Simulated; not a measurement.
# Ir3Zr, PBE +U with spin-orbit coupling: a self-consistent calculation at fixed positions

Program: an electronic-structure code (development build), plane waves with its own PAW datasets. The cell is a known structure type with other elements put in, at an estimated volume. It was generated, and needn't be a real material.

## Input

Lengths are in Å, energies in eV and positions fractional. Keys for the starting density, mixing and convergence are left out.

```yaml
crystal:
  lattice:
    - [4.012228, 0.0, 0.0]
    - [0.0, 4.012228, 0.0]
    - [0.0, 0.0, 4.012228]
  atoms:
    - { symbol: Ir, position: [0.0, 0.5, 0.5] }
    - { symbol: Ir, position: [0.5, 0.0, 0.5] }
    - { symbol: Ir, position: [0.5, 0.5, 0.0] }
    - { symbol: Zr, position: [0.0, 0.0, 0.0] }
kpoints:
  mp_grid: { grid: [5, 5, 5], shift: [0.5, 0.5, 0.5] }
magnetization:
  noncollinear: true
  spin_orbit: true
scf:
  occupations: { method: fermi_dirac, width: 0.041 }
hamiltonian:
  pseudopotentials: { kind: paw_fr }
  xc: pbe
  hubbard:
    projectors: all-electron-ortho-atomic
    sites: [{ species: Ir, l: d, u: 8.09, j: 0.67 }]
    double_counting: amf
basis:
  ecutwfc: 420
```

## Result

- Free energy: -40090.8548 eV per cell, -10022.7137 eV per atom (its zero depends on the PAW datasets)
- Energy extrapolated to zero smearing: -40090.8484 eV per cell
- Valence electrons: 63
- k-points at the start of the run: 10
- Spin: spinor wavefunctions, with every site's spin moment under 0.01 μB

Electrons near each atom are the smooth valence density's integral over a sphere (radii in Å: Ir 1.40, Zr 1.40). The spheres may overlap, only waves up to 11 Å⁻¹ are summed, and the values aren't ionic charges.

| Atom | Electrons |
|---|---|
| Ir 1 | 15.99 |
| Ir 2 | 15.99 |
| Ir 3 | 15.99 |
| Zr 4 | 10.32 |

Eigenvalues of the Hubbard occupation matrices (spin and orbital together):

- Ir 1 5d: 0.31 0.31 0.82 0.82 0.86 0.86 0.91 0.91 0.95 0.95
- Ir 2 5d: 0.31 0.31 0.82 0.82 0.86 0.86 0.91 0.91 0.95 0.95
- Ir 3 5d: 0.31 0.31 0.82 0.82 0.86 0.86 0.91 0.91 0.95 0.95

Long-wave Fourier components of the smooth valence density, as its integral over the cell times exp(-iG·r), in electrons:

| h k l | d, Å | Re | Im |
|---|---|---|---|
| 0 0 1 | 4.012 | -4.53 | 0.00 |
| 0 1 0 | 4.012 | -4.53 | 0.00 |
| 1 0 0 | 4.012 | -4.53 | 0.00 |
| 0 1 1 | 2.837 | -3.82 | 0.00 |
| 0 1 -1 | 2.837 | -3.82 | 0.00 |
| 1 0 1 | 2.837 | -3.82 | 0.00 |
| 1 0 -1 | 2.837 | -3.82 | 0.00 |
| 1 1 0 | 2.837 | -3.82 | 0.00 |
| 1 -1 0 | 2.837 | -3.82 | 0.00 |
| 1 1 1 | 2.317 | 25.6 | 0.00 |
| 1 1 -1 | 2.317 | 25.6 | 0.00 |
| 1 -1 1 | 2.317 | 25.6 | 0.00 |
| 1 -1 -1 | 2.317 | 25.6 | 0.00 |
| 0 0 2 | 2.006 | 20.3 | 0.00 |

A later search on this cell and these settings reached a state 420 meV per atom lower, so the state above isn't the ground state.
